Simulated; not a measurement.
# SmS2Rb, PBE: a self-consistent calculation at fixed positions

Program: an electronic-structure code (development build), plane waves with its own PAW datasets. The cell is strained, with displaced atoms. It was generated, and needn't be a real material.

## Input

Lengths are in Å, energies in eV and positions fractional. Keys for the starting density, mixing and convergence are left out.

```yaml
crystal:
  lattice:
    - [1.98512, 3.390527, 0.045527]
    - [-2.075513, 3.442716, 0.043809]
    - [0.033294, -2.1828, 7.518363]
  atoms:
    - { symbol: Sm, position: [0.53775, 0.533304, 0.504074], spin: 5, spin_axis: [1.0, 0.0, 0.0] }
    - { symbol: S, position: [0.270317, 0.235149, 0.709886] }
    - { symbol: S, position: [0.695318, 0.730753, 0.271008] }
    - { symbol: Rb, position: [0.088417, 0.997629, 0.009875] }
kpoints:
  mp_grid: { grid: [5, 5, 3], shift: [0.0, 0.5, 0.0] }
magnetization:
  noncollinear: true
  spin_orbit: false
  spin_spiral: { q: [0.0, 0.0, 0.0] }
scf:
  occupations: { method: fermi_dirac, width: 0.0962 }
hamiltonian:
  pseudopotentials: { kind: paw }
  xc: pbe
basis:
  ecutwfc: 420
```

## Result

- Free energy: -13321.6439 eV per cell, -3330.4110 eV per atom (its zero depends on the PAW datasets)
- Energy extrapolated to zero smearing: -13321.5549 eV per cell
- Valence electrons: 37
- k-points at the start of the run: 38
- Spin: spinor wavefunctions

Electrons near each atom are the smooth valence density's integral over a sphere (radii in Å: Sm 1.40, S 1.32, Rb 1.40). The spheres may overlap, only waves up to 11 Å⁻¹ are summed, and the values aren't ionic charges. The spin moments are the program's own, under a smooth weight round each atom that overlaps its neighbours', so an atom can show some of a neighbour's spin and they needn't add up to the total. Each is in the spiral's frame at its atom.

| Atom | Electrons | Spin moment (x, y, z), μB |
|---|---|---|
| Sm 1 | 13.76 | 4.97, 0.00, 0.00 |
| S 2 | 5.38 | -0.10, 0.00, 0.00 |
| S 3 | 5.44 | -0.10, 0.00, 0.00 |
| Rb 4 | 7.55 | -0.01, 0.00, 0.00 |

Long-wave Fourier components of the smooth valence density, as its integral over the cell times exp(-iG·r), in electrons:

| h k l | d, Å | Re | Im |
|---|---|---|---|
| 0 0 1 | 7.546 | -8.48 | -0.24 |
| 0 0 2 | 3.773 | 8.87 | -2.02 |
| 0 1 0 | 3.495 | -4.78 | 2.12 |
| 1 0 0 | 3.418 | -6.84 | -0.44 |
| 1 1 -1 | 3.364 | -1.68 | 2.16 |
| 0 1 -1 | 3.359 | 7.91 | -1.71 |
| 1 1 0 | 3.293 | 6.61 | -7.82 |
| 1 0 -1 | 3.288 | 7.68 | -4.48 |
| 0 1 1 | 3.012 | 18.0 | -1.31 |
| 1 0 1 | 2.965 | 16.9 | -3.69 |
| 1 1 -2 | 2.891 | 15.3 | -4.42 |
| 0 1 -2 | 2.768 | -2.37 | 1.75 |
| 1 1 1 | 2.761 | -4.27 | 1.53 |
| 1 0 -2 | 2.726 | -1.81 | -0.10 |

This state isn't known to be the ground state. An open f shell has many self-consistent states, and a run often ends in a higher one.
